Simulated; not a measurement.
# Na2O4Cu2, r2SCAN: a self-consistent calculation at fixed positions

Program: an electronic-structure code (development build), plane waves with its own PAW datasets. The cell matches entry 1529687 of the Crystallography Open Database, at 0.976 times its volume per atom.

## Input

Lengths are in Å, energies in eV and positions fractional. Keys for the starting density, mixing and convergence are left out.

```yaml
crystal:
  lattice:
    - [6.30027961, 0.0, 0.0]
    - [6.24693079, -1.36268644, -5.20172837]
    - [6.24693079, 1.36268644, -5.20172837]
  atoms:
    - { symbol: Na, position: [0.25, 0.25, 0.25] }
    - { symbol: Na, position: [0.75, 0.75, 0.75] }
    - { symbol: O, position: [0.22205, 0.11135, 0.11135] }
    - { symbol: O, position: [0.72205, 0.61135, 0.61135] }
    - { symbol: O, position: [0.27795, 0.38865, 0.38865] }
    - { symbol: O, position: [0.77795, 0.88865, 0.88865] }
    - { symbol: Cu, position: [0.0, 0.0, 0.0] }
    - { symbol: Cu, position: [0.5, 0.5, 0.5] }
kpoints:
  mp_grid: { grid: [5, 7, 7], shift: [0.5, 0.5, 0.5] }
magnetization:
  spin_polarized: true
scf:
  occupations: { method: fermi_dirac, width: 0.0166 }
hamiltonian:
  pseudopotentials: { kind: paw }
  xc: r2scan
basis:
  ecutwfc: 500
```

## Result

- Free energy: -18512.8874 eV per cell, -2314.1109 eV per atom (its zero depends on the PAW datasets)
- Energy extrapolated to zero smearing: -18512.8874 eV per cell
- Valence electrons: 80
- k-points at the start of the run: 72
- Spin: collinear, with every site's spin moment under 0.01 μB

Electrons near each atom are the smooth valence density's integral over a sphere (radii in Å: Na 1.40, O 0.95, Cu 1.40). The spheres may overlap, only waves up to 11 Å⁻¹ are summed, and the values aren't ionic charges.

| Atom | Electrons |
|---|---|
| Na 1 | 8.45 |
| Na 2 | 8.45 |
| O 3 | 5.69 |
| O 4 | 5.69 |
| O 5 | 5.69 |
| O 6 | 5.69 |
| Cu 7 | 19.92 |
| Cu 8 | 19.92 |

Long-wave Fourier components of the smooth valence density, as its integral over the cell times exp(-iG·r), in electrons:

| h k l | d, Å | Re | Im |
|---|---|---|---|
| 0 1 1 | 5.202 | 22.0 | 0.00 |
| 2 2 2 | 3.150 | 29.8 | 0.00 |
| 2 1 1 | 2.707 | 31.7 | 0.00 |
| 2 3 3 | 2.682 | 52.3 | 0.00 |
| 0 2 2 | 2.601 | 24.0 | 0.00 |
| 1 0 1 | 2.434 | 6.16 | 0.00 |
| 1 1 0 | 2.434 | 6.16 | 0.00 |
| 1 1 2 | 2.430 | 23.7 | 0.00 |
| 1 2 1 | 2.430 | 23.7 | 0.00 |
| 1 0 -1 | 2.033 | 43.5 | 0.00 |
| 1 -1 0 | 2.033 | 43.5 | 0.00 |
| 1 2 3 | 2.025 | 14.4 | 0.00 |
| 1 3 2 | 2.025 | 14.4 | 0.00 |
| 2 0 0 | 2.016 | 0.74 | 0.00 |

This state isn't known to be the ground state.
